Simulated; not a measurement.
# Rh2FeSn, a composed functional: a self-consistent calculation at fixed positions

Program: an electronic-structure code (development build), plane waves with its own PAW datasets. The cell is a known structure type with other elements put in, at an estimated volume. It was generated, and needn't be a real material.

## Input

Lengths are in Å, energies in eV and positions fractional. Keys for the starting density, mixing and convergence are left out.

```yaml
crystal:
  lattice:
    - [0.0, 3.13060643, 3.13060643]
    - [3.13060643, 0.0, 3.13060643]
    - [3.13060643, 3.13060643, 0.0]
  atoms:
    - { symbol: Rh, position: [0.25, 0.25, 0.25], spin: 1.0 }
    - { symbol: Rh, position: [0.75, 0.75, 0.75], spin: 1.0 }
    - { symbol: Fe, position: [0.0, 0.0, 0.0], spin: 4.0 }
    - { symbol: Sn, position: [0.5, 0.5, 0.5] }
kpoints:
  mp_grid: { grid: [3, 3, 3], shift: [0, 0, 0] }
magnetization:
  spin_polarized: true
scf:
  occupations: { method: fermi_dirac }
hamiltonian:
  pseudopotentials: { kind: paw }
  xc:
    exchange: pbe
    correlation: pbe
    exx: { coeff: 0.172, omega: 0.112 }
basis:
  ecutwfc: 420
```

## Result

The hybrid ran on the mesh above. Its free energy and density were then corrected to a 5×5×5 mesh, by adding the change that a PBE run showed between the two meshes.

- Free energy: -23316.6500 eV per cell, -5829.1625 eV per atom (its zero depends on the PAW datasets)
- Valence electrons: 64
- Spin: collinear
- Total spin moment of the cell: about 4.1 μB

Electrons near each atom are the smooth valence density's integral over a sphere (radii in Å: Rh 1.40, Fe 1.40, Sn 1.40). The spheres may overlap, only waves up to 11 Å⁻¹ are summed, and the values aren't ionic charges. The spin moments are the program's own, from other spheres that don't overlap.

| Atom | Electrons | Spin moment, μB |
|---|---|---|
| Rh 1 | 16.39 | 0.25 |
| Rh 2 | 16.39 | 0.25 |
| Fe 3 | 15.35 | 3.39 |
| Sn 4 | 12.50 | -0.02 |

Long-wave Fourier components of the smooth valence density, as the integral over the cell of the density times exp(-iG·r), in electrons:

| h k l | d, Å | Re | Im |
|---|---|---|---|
| 0 0 1 | 3.615 | 3.06 | 0.00 |
| 0 1 0 | 3.615 | 3.06 | 0.00 |
| 1 0 0 | 3.615 | 3.06 | 0.00 |
| 1 1 1 | 3.615 | 3.06 | 0.00 |
| 0 1 1 | 3.131 | -2.25 | 0.00 |
| 1 0 1 | 3.131 | -2.20 | 0.00 |
| 1 1 0 | 3.131 | -2.25 | 0.00 |
| 0 1 -1 | 2.214 | 30.5 | 0.00 |
| 1 0 -1 | 2.214 | 30.5 | 0.00 |
| 1 1 2 | 2.214 | 30.5 | 0.00 |
| 1 2 1 | 2.214 | 30.5 | 0.00 |
| 1 -1 0 | 2.214 | 30.5 | 0.00 |
| 2 1 1 | 2.214 | 30.5 | 0.00 |
| 0 1 2 | 1.888 | 3.06 | 0.00 |

This state isn't known to be the ground state. The atoms' spin moments are those before the correction to the finer mesh.
